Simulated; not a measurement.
# ThRh2, PBE: a self-consistent calculation at fixed positions

Program: an electronic-structure code (development build), plane waves with its own PAW datasets. The cell is a known structure type with other elements put in, at an estimated volume. It was generated, and needn't be a real material.

## Input

Lengths are in Å, energies in eV and positions fractional. Keys for the starting density, mixing and convergence are left out.

```yaml
crystal:
  lattice:
    - [0.0, 4.159818, 0.0]
    - [4.159818, 0.0, 0.0]
    - [2.079909, 2.079909, -5.056017]
  atoms:
    - { symbol: Th, position: [0.0, 0.0, 0.0] }
    - { symbol: Rh, position: [0.75, 0.25, 0.5] }
    - { symbol: Rh, position: [0.25, 0.75, 0.5] }
kpoints:
  mp_grid: { grid: [5, 5, 4], shift: [0.5, 0.5, 0.5] }
magnetization:
  spin_polarized: false
scf:
  occupations: { method: fermi_dirac }
  lower_state_search: "off"
hamiltonian:
  pseudopotentials: { kind: paw }
  xc: pbe
basis:
  ecutwfc: 420
```

## Result

- Free energy: -26038.8896 eV per cell, -8679.6299 eV per atom (its zero depends on the PAW datasets)
- Energy extrapolated to zero smearing: -26038.8182 eV per cell
- Valence electrons: 46
- k-points at the start of the run: 30
- Spin: not polarised

Electrons near each atom are the smooth valence density's integral over a sphere (radii in Å: Th 1.40, Rh 1.40). The spheres may overlap, only waves up to 11 Å⁻¹ are summed, and the values aren't ionic charges.

| Atom | Electrons |
|---|---|
| Th 1 | 8.38 |
| Rh 2 | 15.93 |
| Rh 3 | 15.93 |

Long-wave Fourier components of the smooth valence density, as its integral over the cell times exp(-iG·r), in electrons:

| h k l | d, Å | Re | Im |
|---|---|---|---|
| 0 0 1 | 5.056 | -21.1 | 0.00 |
| 0 1 0 | 3.847 | 5.67 | 0.00 |
| 0 1 1 | 3.847 | 5.67 | 0.00 |
| 1 0 0 | 3.847 | 5.67 | 0.00 |
| 1 0 1 | 3.847 | 5.67 | 0.00 |
| 1 1 1 | 2.941 | -17.3 | 0.00 |
| 1 -1 0 | 2.941 | -17.3 | 0.00 |
| 0 1 2 | 2.619 | 2.76 | 0.00 |
| 0 1 -1 | 2.619 | 2.76 | 0.00 |
| 1 0 2 | 2.619 | 2.76 | 0.00 |
| 1 0 -1 | 2.619 | 2.76 | 0.00 |
| 1 1 0 | 2.542 | 20.8 | 0.00 |
| 1 1 2 | 2.542 | 20.8 | 0.00 |
| 1 -1 1 | 2.542 | 20.8 | 0.00 |

This state isn't known to be the ground state.
